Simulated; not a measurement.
# Zn8, a composed functional: a self-consistent calculation at fixed positions

Program: an electronic-structure code (development build), plane waves with its own PAW datasets. The cell is a known structure type with other elements put in, at an estimated volume, with no exact symmetry. It was generated, and needn't be a real material.

## Input

Lengths are in Å, energies in eV and positions fractional. Keys for the starting density, mixing and convergence are left out.

```yaml
crystal:
  lattice:
    - [5.32478765, 0.00150912, -0.01953059]
    - [-2.66108659, 4.66836809, 0.00904472]
    - [2.64426542, -1.799e-05, 4.92458742]
  atoms:
    - { symbol: Zn, position: [0.046416, 0.335886, 0.266309] }
    - { symbol: Zn, position: [0.03098, 0.831857, 0.219279] }
    - { symbol: Zn, position: [0.526803, 0.317417, 0.183183] }
    - { symbol: Zn, position: [0.572361, 0.827241, 0.223052] }
    - { symbol: Zn, position: [0.535414, 0.17478, 0.690721] }
    - { symbol: Zn, position: [0.436069, 0.650115, 0.787147] }
    - { symbol: Zn, position: [0.965264, 0.170097, 0.766232] }
    - { symbol: Zn, position: [0.94737, 0.657807, 0.710621] }
kpoints:
  mp_grid: { grid: [4, 4, 4], shift: [0.0, 0.0, 0.0] }
magnetization:
  spin_polarized: false
scf:
  occupations: { method: fermi_dirac }
  lower_state_search: "off"
hamiltonian:
  pseudopotentials: { kind: paw }
  xc: { exchange: b88, correlation: lyp }
basis:
  ecutwfc: 420
```

## Result

- Free energy: -26626.6658 eV per cell, -3328.3332 eV per atom (its zero depends on the PAW datasets)
- Energy extrapolated to zero smearing: -26626.6175 eV per cell
- Valence electrons: 96
- k-points at the start of the run: 36
- Spin: not polarised

Electrons near each atom are the smooth valence density's integral over a sphere (radii in Å: Zn 1.40). The spheres may overlap, only waves up to 11 Å⁻¹ are summed, and the values aren't ionic charges.

| Atom | Electrons |
|---|---|
| Zn 1 | 11.42 |
| Zn 2 | 11.33 |
| Zn 3 | 11.34 |
| Zn 4 | 11.35 |
| Zn 5 | 11.37 |
| Zn 6 | 11.31 |
| Zn 7 | 11.32 |
| Zn 8 | 11.34 |

Long-wave Fourier components of the smooth valence density, as its integral over the cell times exp(-iG·r), in electrons:

| h k l | d, Å | Re | Im |
|---|---|---|---|
| 0 0 1 | 4.934 | 4.02 | -0.07 |
| 0 1 0 | 4.669 | -1.68 | -1.38 |
| 1 0 0 | 4.200 | 0.80 | 4.88 |
| 1 -1 0 | 4.197 | -0.87 | 2.46 |
| 1 0 1 | 4.179 | -6.85 | -1.37 |
| 1 -1 1 | 4.178 | 4.35 | -2.66 |
| 0 1 -1 | 3.392 | -1.83 | 4.56 |
| 0 1 1 | 3.391 | 0.75 | -0.06 |
| 1 0 -1 | 2.689 | -1.63 | -0.39 |
| 1 -1 -1 | 2.688 | 5.33 | 7.46 |
| 1 0 2 | 2.673 | 0.81 | 3.77 |
| 1 -1 2 | 2.673 | -20.1 | -3.16 |
| 2 -1 1 | 2.662 | 0.40 | 9.73 |
| 1 1 0 | 2.596 | 1.09 | 4.96 |

This state isn't known to be the ground state.
